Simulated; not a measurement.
# Sn2Rh2O2P2, r2SCAN: a self-consistent calculation at fixed positions

Program: an electronic-structure code (development build), plane waves with its own PAW datasets. The cell is a known structure type with other elements put in, at an estimated volume. It was generated, and needn't be a real material.

## Input

Lengths are in Å, energies in eV and positions fractional. Keys for the starting density, mixing and convergence are left out.

```yaml
crystal:
  lattice:
    - [3.982384, 0.0, 0.0]
    - [0.0, 3.982384, 0.0]
    - [0.0, 0.0, 7.972446]
  atoms:
    - { symbol: Sn, position: [0.25, 0.25, 0.1531] }
    - { symbol: Sn, position: [0.75, 0.75, 0.8469] }
    - { symbol: Rh, position: [0.75, 0.25, 0.5] }
    - { symbol: Rh, position: [0.25, 0.75, 0.5] }
    - { symbol: O, position: [0.75, 0.25, 0.0] }
    - { symbol: O, position: [0.25, 0.75, 0.0] }
    - { symbol: P, position: [0.25, 0.25, 0.626] }
    - { symbol: P, position: [0.75, 0.75, 0.374] }
kpoints:
  mp_grid: { grid: [5, 5, 3], shift: [0.0, 0.0, 0.0] }
magnetization:
  spin_polarized: false
scf:
  occupations: { method: gaussian, width: 0.054 }
  lower_state_search: "off"
hamiltonian:
  pseudopotentials: { kind: paw }
  xc: r2scan
basis:
  ecutwfc: 500
```

## Result

- Free energy: -27563.3140 eV per cell, -3445.4142 eV per atom (its zero depends on the PAW datasets)
- Energy extrapolated to zero smearing: -27563.3084 eV per cell
- Valence electrons: 84
- k-points at the start of the run: 12
- Spin: not polarised

Electrons near each atom are the smooth valence density's integral over a sphere (radii in Å: Sn 1.40, Rh 1.40, O 0.95, P 1.39). The spheres may overlap, only waves up to 11 Å⁻¹ are summed, and the values aren't ionic charges.

| Atom | Electrons |
|---|---|
| Sn 1 | 12.03 |
| Sn 2 | 12.03 |
| Rh 3 | 16.94 |
| Rh 4 | 16.94 |
| O 5 | 5.61 |
| O 6 | 5.61 |
| P 7 | 5.39 |
| P 8 | 5.39 |

Long-wave Fourier components of the smooth valence density, as its integral over the cell times exp(-iG·r), in electrons:

| h k l | d, Å | Re | Im |
|---|---|---|---|
| 0 0 1 | 7.972 | -11.5 | 0.00 |
| 0 0 2 | 3.986 | 28.9 | 0.00 |
| 0 1 1 | 3.563 | -11.7 | 0.00 |
| 0 1 -1 | 3.563 | 11.7 | 0.00 |
| 1 0 1 | 3.563 | -11.7 | 0.00 |
| 1 0 -1 | 3.563 | 11.7 | 0.00 |
| 0 1 2 | 2.817 | -17.3 | 0.00 |
| 0 1 -2 | 2.817 | 17.3 | 0.00 |
| 1 0 2 | 2.817 | -17.3 | 0.00 |
| 1 0 -2 | 2.817 | 17.3 | 0.00 |
| 1 1 0 | 2.816 | 10.5 | 0.00 |
| 1 -1 0 | 2.816 | -10.5 | 0.00 |
| 0 0 3 | 2.658 | -23.1 | 0.00 |
| 1 1 1 | 2.655 | -17.3 | 0.00 |

This state isn't known to be the ground state.
